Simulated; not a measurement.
# Nb6Ga2, PBE: a self-consistent calculation at fixed positions

Program: an electronic-structure code (development build), plane waves with its own PAW datasets. The cell matches entry 1522559 of the Crystallography Open Database, at 0.985 times its volume per atom.

## Input

Lengths are in Å, energies in eV and positions fractional. Keys for the starting density, mixing and convergence are left out.

```yaml
crystal:
  lattice:
    - [5.13749761, 0.0, 0.0]
    - [0.0, 5.13749761, 0.0]
    - [0.0, 0.0, 5.13749761]
  atoms:
    - { symbol: Nb, position: [0.25, 0.0, 0.5], spin: 1, spin_axis: [0.0, 0.0, 1.0] }
    - { symbol: Nb, position: [0.5, 0.75, 0.0], spin: -1, spin_axis: [0.0, 0.0, 1.0] }
    - { symbol: Nb, position: [0.75, 0.0, 0.5], spin: 1, spin_axis: [0.0, 0.0, 1.0] }
    - { symbol: Nb, position: [0.5, 0.25, 0.0], spin: -1, spin_axis: [0.0, 0.0, 1.0] }
    - { symbol: Nb, position: [0.0, 0.5, 0.75], spin: 1, spin_axis: [0.0, 0.0, 1.0] }
    - { symbol: Nb, position: [0.0, 0.5, 0.25], spin: -1, spin_axis: [0.0, 0.0, 1.0] }
    - { symbol: Ga, position: [0.0, 0.0, 0.0] }
    - { symbol: Ga, position: [0.5, 0.5, 0.5] }
kpoints:
  mp_grid: { grid: [4, 4, 4], shift: [0.0, 0.0, 0.0] }
magnetization:
  noncollinear: true
  spin_orbit: false
scf:
  occupations: { method: gaussian, width: 0.0744 }
hamiltonian:
  pseudopotentials: { kind: paw }
  xc: pbe
basis:
  ecutwfc: 420
```

## Result

- Free energy: -34881.2428 eV per cell, -4360.1554 eV per atom (its zero depends on the PAW datasets)
- Energy extrapolated to zero smearing: -34881.2272 eV per cell
- Valence electrons: 104
- k-points at the start of the run: 64 (the crystal's symmetry wasn't imposed)
- Spin: spinor wavefunctions, with every site's spin moment under 0.01 μB

Electrons near each atom are the smooth valence density's integral over a sphere (radii in Å: Nb 1.40, Ga 1.40). The spheres may overlap, only waves up to 11 Å⁻¹ are summed, and the values aren't ionic charges.

| Atom | Electrons |
|---|---|
| Nb 1 | 11.52 |
| Nb 2 | 11.52 |
| Nb 3 | 11.52 |
| Nb 4 | 11.52 |
| Nb 5 | 11.52 |
| Nb 6 | 11.52 |
| Ga 7 | 12.38 |
| Ga 8 | 12.38 |

Long-wave Fourier components of the smooth valence density, as its integral over the cell times exp(-iG·r), in electrons:

| h k l | d, Å | Re | Im |
|---|---|---|---|
| 0 1 1 | 3.633 | 3.61 | 0.00 |
| 0 1 -1 | 3.633 | 3.61 | 0.00 |
| 1 0 1 | 3.633 | 3.61 | 0.00 |
| 1 0 -1 | 3.633 | 3.61 | 0.00 |
| 1 1 0 | 3.633 | 3.61 | 0.00 |
| 1 -1 0 | 3.633 | 3.61 | 0.00 |
| 0 0 2 | 2.569 | 27.8 | 0.00 |
| 0 2 0 | 2.569 | 27.8 | 0.00 |
| 2 0 0 | 2.569 | 27.8 | 0.00 |
| 0 1 2 | 2.298 | 18.8 | 0.00 |
| 0 1 -2 | 2.298 | 18.8 | 0.00 |
| 0 2 1 | 2.298 | -18.8 | 0.00 |
| 0 2 -1 | 2.298 | -18.8 | 0.00 |
| 1 0 2 | 2.298 | -18.8 | 0.00 |

This state isn't known to be the ground state.
